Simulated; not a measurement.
# F5Cl3Sn4, PBE: a self-consistent calculation at fixed positions

Program: an electronic-structure code (development build), plane waves with its own PAW datasets. The cell is a crystal's, with a point defect. It was generated, and needn't be a real material.

## Input

Lengths are in Å, energies in eV and positions fractional. Keys for the starting density, mixing and convergence are left out.

```yaml
crystal:
  lattice:
    - [6.150099, -0.124372, -0.035817]
    - [-0.088619, 4.179068, -0.035855]
    - [-0.059262, -0.08326, 9.535043]
  atoms:
    - { symbol: F, position: [0.420484, 0.223342, 0.551996] }
    - { symbol: F, position: [0.081502, 0.755444, 0.037653] }
    - { symbol: F, position: [0.915487, 0.318405, 0.954235] }
    - { symbol: F, position: [0.566506, 0.811509, 0.469694] }
    - { symbol: Cl, position: [0.323682, 0.255551, 0.866453] }
    - { symbol: Cl, position: [0.087519, 0.652685, 0.379592] }
    - { symbol: F, position: [0.889271, 0.274847, 0.664037] }
    - { symbol: Cl, position: [0.667537, 0.691739, 0.137972] }
    - { symbol: Sn, position: [0.22661, 0.255714, 0.096379] }
    - { symbol: Sn, position: [0.282885, 0.70499, 0.582418] }
    - { symbol: Sn, position: [0.708582, 0.192308, 0.401966] }
    - { symbol: Sn, position: [0.792469, 0.717475, 0.885607] }
kpoints:
  mp_grid: { grid: [3, 4, 2], shift: [0.5, 0.5, 0.5] }
magnetization:
  spin_polarized: false
scf:
  occupations: { method: fermi_dirac }
  lower_state_search: "off"
hamiltonian:
  pseudopotentials: { kind: paw }
  xc: pbe
basis:
  ecutwfc: 420
```

## Result

- Free energy: -31380.8633 eV per cell, -2615.0719 eV per atom (its zero depends on the PAW datasets)
- Energy extrapolated to zero smearing: -31380.8633 eV per cell
- Valence electrons: 112
- k-points at the start of the run: 12
- Spin: not polarised

Electrons near each atom are the smooth valence density's integral over a sphere (radii in Å: F 0.96, Cl 1.28, Sn 1.40). The spheres may overlap, only waves up to 11 Å⁻¹ are summed, and the values aren't ionic charges.

| Atom | Electrons |
|---|---|
| F 1 | 6.73 |
| F 2 | 6.72 |
| F 3 | 6.77 |
| F 4 | 6.83 |
| Cl 5 | 6.30 |
| Cl 6 | 6.33 |
| F 7 | 6.60 |
| Cl 8 | 6.23 |
| Sn 9 | 12.13 |
| Sn 10 | 12.28 |
| Sn 11 | 12.17 |
| Sn 12 | 12.14 |

Long-wave Fourier components of the smooth valence density, as its integral over the cell times exp(-iG·r), in electrons:

| h k l | d, Å | Re | Im |
|---|---|---|---|
| 0 0 1 | 9.533 | -1.03 | 2.73 |
| 1 0 0 | 6.146 | 3.66 | 0.18 |
| 1 0 -1 | 5.195 | 20.4 | -2.48 |
| 1 0 1 | 5.136 | 20.1 | 2.32 |
| 0 0 2 | 4.767 | 31.8 | 0.00 |
| 0 1 0 | 4.176 | -6.42 | -2.27 |
| 0 1 -1 | 3.850 | -5.21 | 2.33 |
| 0 1 1 | 3.800 | -7.30 | -3.67 |
| 1 0 -2 | 3.790 | 23.9 | -8.17 |
| 1 0 2 | 3.744 | -29.0 | -3.99 |
| 1 -1 0 | 3.523 | -5.77 | 2.34 |
| 1 1 0 | 3.389 | -9.17 | 2.93 |
| 1 -1 1 | 3.313 | 27.5 | -10.0 |
| 1 -1 -1 | 3.296 | 27.6 | -9.29 |

This state isn't known to be the ground state.
